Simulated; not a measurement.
# Ir3LaSi2, PBE: a self-consistent calculation at fixed positions

Program: an electronic-structure code (development build), plane waves with its own PAW datasets. The cell is a known structure type with other elements put in, then strained and with its atoms displaced. It was generated, and needn't be a real material.

## Input

Lengths are in Å, energies in eV and positions fractional. Keys for the starting density, mixing and convergence are left out.

```yaml
crystal:
  lattice:
    - [5.473653, 0.01611, -0.001436]
    - [-2.722875, 4.700261, 0.007972]
    - [-0.001004, 0.005855, 3.811711]
  atoms:
    - { symbol: Ir, position: [0.485454, 0.989201, 0.464488], spin: 1, spin_axis: [-0.71587, 0.61981, 0.32149] }
    - { symbol: Ir, position: [0.503876, 0.526073, 0.463799], spin: 1, spin_axis: [0.65156, -0.75777, 0.0354] }
    - { symbol: Ir, position: [0.978742, 0.513838, 0.492055], spin: 1, spin_axis: [0.15653, 0.14803, 0.97652] }
    - { symbol: La, position: [0.007464, 0.008454, 0.971425] }
    - { symbol: Si, position: [0.3742, 0.696123, 0.00295] }
    - { symbol: Si, position: [0.679626, 0.364907, 0.971674] }
kpoints:
  mp_grid: { grid: [4, 4, 5], shift: [0.5, 0.5, 0.5] }
magnetization:
  noncollinear: true
  spin_orbit: false
scf:
  occupations: { method: fermi_dirac }
hamiltonian:
  pseudopotentials: { kind: paw }
  xc: pbe
basis:
  ecutwfc: 420
```

## Result

- Free energy: -43332.0918 eV per cell, -7222.0153 eV per atom (its zero depends on the PAW datasets)
- Energy extrapolated to zero smearing: -43332.0410 eV per cell
- Valence electrons: 70
- k-points at the start of the run: 80
- Spin: spinor wavefunctions, with every site's spin moment under 0.01 μB

Electrons near each atom are the smooth valence density's integral over a sphere (radii in Å: Ir 1.40, La 1.40, Si 1.40). The spheres may overlap, only waves up to 11 Å⁻¹ are summed, and the values aren't ionic charges.

| Atom | Electrons |
|---|---|
| Ir 1 | 16.35 |
| Ir 2 | 16.42 |
| Ir 3 | 16.27 |
| La 4 | 8.29 |
| Si 5 | 4.26 |
| Si 6 | 4.04 |

Long-wave Fourier components of the smooth valence density, as its integral over the cell times exp(-iG·r), in electrons:

| h k l | d, Å | Re | Im |
|---|---|---|---|
| 1 0 0 | 4.744 | -9.29 | 1.04 |
| 1 -1 0 | 4.720 | -8.29 | -1.40 |
| 0 1 0 | 4.708 | -8.67 | 4.41 |
| 0 0 1 | 3.812 | -26.4 | -4.74 |
| 1 0 1 | 2.973 | 11.8 | 3.96 |
| 1 0 -1 | 2.970 | 12.3 | -5.29 |
| 1 -1 -1 | 2.968 | 12.3 | -0.03 |
| 0 1 1 | 2.967 | 13.3 | -1.99 |
| 1 -1 1 | 2.963 | 13.0 | 2.14 |
| 0 1 -1 | 2.958 | 11.7 | -4.13 |
| 2 -1 0 | 2.737 | -3.77 | -3.63 |
| 1 1 0 | 2.730 | -4.46 | -4.54 |
| 1 -2 0 | 2.716 | -4.38 | 0.94 |
| 2 0 0 | 2.372 | 24.2 | 2.98 |

This state isn't known to be the ground state.
